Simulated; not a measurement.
# Fe2O4H2, a composed functional: a self-consistent calculation at fixed positions

Program: an electronic-structure code (development build), plane waves with its own PAW datasets. The cell is strained, with displaced atoms. It was generated, and needn't be a real material.

## Input

Lengths are in Å, energies in eV and positions fractional. Keys for the starting density, mixing and convergence are left out.

```yaml
crystal:
  lattice:
    - [-3.850175, -0.116459, 0.12772]
    - [-0.100988, 0.000511, 3.158603]
    - [0.136082, 6.049112, 1.580337]
  atoms:
    - { symbol: Fe, position: [0.745156, 0.173672, 0.631474] }
    - { symbol: Fe, position: [0.223466, 0.841488, 0.356443] }
    - { symbol: O, position: [0.712847, 0.818079, 0.38083] }
    - { symbol: O, position: [0.22389, 0.154544, 0.610111] }
    - { symbol: O, position: [0.795553, 0.584864, 0.85809] }
    - { symbol: O, position: [0.252275, 0.365903, 0.146593] }
    - { symbol: H, position: [0.024034, 0.971896, 0.001679] }
    - { symbol: H, position: [0.499793, 0.054453, 0.005112] }
kpoints:
  mp_grid: { grid: [3, 4, 2], shift: [0, 0, 0] }
magnetization:
  spin_polarized: false
scf:
  occupations: { method: fermi_dirac, width: 0.0117 }
hamiltonian:
  pseudopotentials: { kind: paw }
  xc:
    exchange: pbe
    correlation: pbe
    exx: { coeff: 0.265, omega: 0.254 }
basis:
  ecutwfc: 420
```

## Result

The hybrid ran on the mesh above. Its free energy and density were then corrected to a 5×6×3 mesh, by adding the change that a PBE run showed between the two meshes.

- Free energy: -11244.9304 eV per cell, -1405.6163 eV per atom (its zero depends on the PAW datasets)
- Valence electrons: 58
- k-points at the start of the run: 14
- Spin: not polarised

Electrons near each atom are the smooth valence density's integral over a sphere (radii in Å: Fe 1.40, O 0.95, H 0.66). The spheres may overlap, only waves up to 11 Å⁻¹ are summed, and the values aren't ionic charges.

| Atom | Electrons |
|---|---|
| Fe 1 | 15.92 |
| Fe 2 | 16.17 |
| O 3 | 5.68 |
| O 4 | 5.66 |
| O 5 | 5.46 |
| O 6 | 5.49 |
| H 7 | 0.32 |
| H 8 | 0.32 |

Long-wave Fourier components of the smooth valence density, as its integral over the cell times exp(-iG·r), in electrons:

| h k l | d, Å | Re | Im |
|---|---|---|---|
| 0 0 1 | 6.040 | -18.6 | -1.07 |
| 1 0 0 | 3.839 | 2.70 | -0.10 |
| 1 0 -1 | 3.333 | 19.0 | -1.18 |
| 1 0 1 | 3.154 | -18.5 | -0.11 |
| 0 1 1 | 3.054 | 1.39 | -1.22 |
| 0 1 0 | 3.049 | 9.85 | -1.30 |
| 0 0 2 | 3.020 | -3.65 | -0.10 |
| 0 1 2 | 2.487 | -27.4 | -1.91 |
| 1 1 0 | 2.484 | 5.85 | -0.98 |
| 0 1 -1 | 2.479 | -26.1 | 1.30 |
| 1 0 -2 | 2.447 | -5.50 | -0.24 |
| 1 1 1 | 2.447 | -10.6 | 0.79 |
| 1 -1 -1 | 2.336 | 9.01 | 1.90 |
| 1 0 2 | 2.306 | 4.50 | 2.62 |

This state isn't known to be the ground state.
